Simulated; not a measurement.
# CaSb, a composed functional: a self-consistent calculation at fixed positions

Program: an electronic-structure code (development build), plane waves with its own PAW datasets. The cell is a known structure type with other elements put in, then strained and with its atoms displaced. It was generated, and needn't be a real material.

## Input

Lengths are in Å, energies in eV and positions fractional. Keys for the starting density, mixing and convergence are left out.

```yaml
crystal:
  lattice:
    - [-0.005141, 3.101575, 3.099119]
    - [3.092049, 0.008561, 3.085417]
    - [3.086473, 3.082297, 0.014137]
  atoms:
    - { symbol: Ca, position: [0.973512, 0.140481, 0.903218] }
    - { symbol: Sb, position: [0.44638, 0.502494, 0.570055] }
kpoints:
  mp_grid: { grid: [5, 5, 5], shift: [0.0, 0.0, 0.0] }
magnetization:
  spin_polarized: false
scf:
  occupations: { method: fermi_dirac, width: 0.0184 }
  lower_state_search: "off"
hamiltonian:
  pseudopotentials: { kind: paw }
  xc: { exchange: { slater: 0.19, pbe: 0.81 }, correlation: pbe }
basis:
  ecutwfc: 420
```

## Result

- Free energy: -8249.8581 eV per cell, -4124.9291 eV per atom (its zero depends on the PAW datasets)
- Energy extrapolated to zero smearing: -8249.8568 eV per cell
- Valence electrons: 25
- k-points at the start of the run: 63
- Spin: not polarised

Electrons near each atom are the smooth valence density's integral over a sphere (radii in Å: Ca 1.40, Sb 1.40). The spheres may overlap, only waves up to 11 Å⁻¹ are summed, and the values aren't ionic charges.

| Atom | Electrons |
|---|---|
| Ca 1 | 8.65 |
| Sb 2 | 13.25 |

Long-wave Fourier components of the smooth valence density, as its integral over the cell times exp(-iG·r), in electrons:

| h k l | d, Å | Re | Im |
|---|---|---|---|
| 1 0 0 | 3.581 | -3.27 | -2.30 |
| 1 1 1 | 3.573 | -3.71 | 0.51 |
| 0 1 0 | 3.559 | -6.11 | -4.80 |
| 0 0 1 | 3.551 | -3.95 | 8.01 |
| 0 1 1 | 3.092 | 13.7 | -5.56 |
| 1 0 1 | 3.087 | 13.1 | 3.04 |
| 1 1 0 | 3.085 | 12.9 | -0.85 |
| 2 1 1 | 2.192 | 10.3 | 1.63 |
| 1 -1 0 | 2.188 | 8.09 | 5.76 |
| 1 2 1 | 2.184 | 8.61 | -4.25 |
| 1 0 -1 | 2.184 | 8.28 | 2.80 |
| 1 1 2 | 2.181 | 9.03 | -1.48 |
| 0 1 -1 | 2.173 | 6.23 | -1.36 |
| 2 0 1 | 1.868 | -3.21 | 1.36 |

This state isn't known to be the ground state.
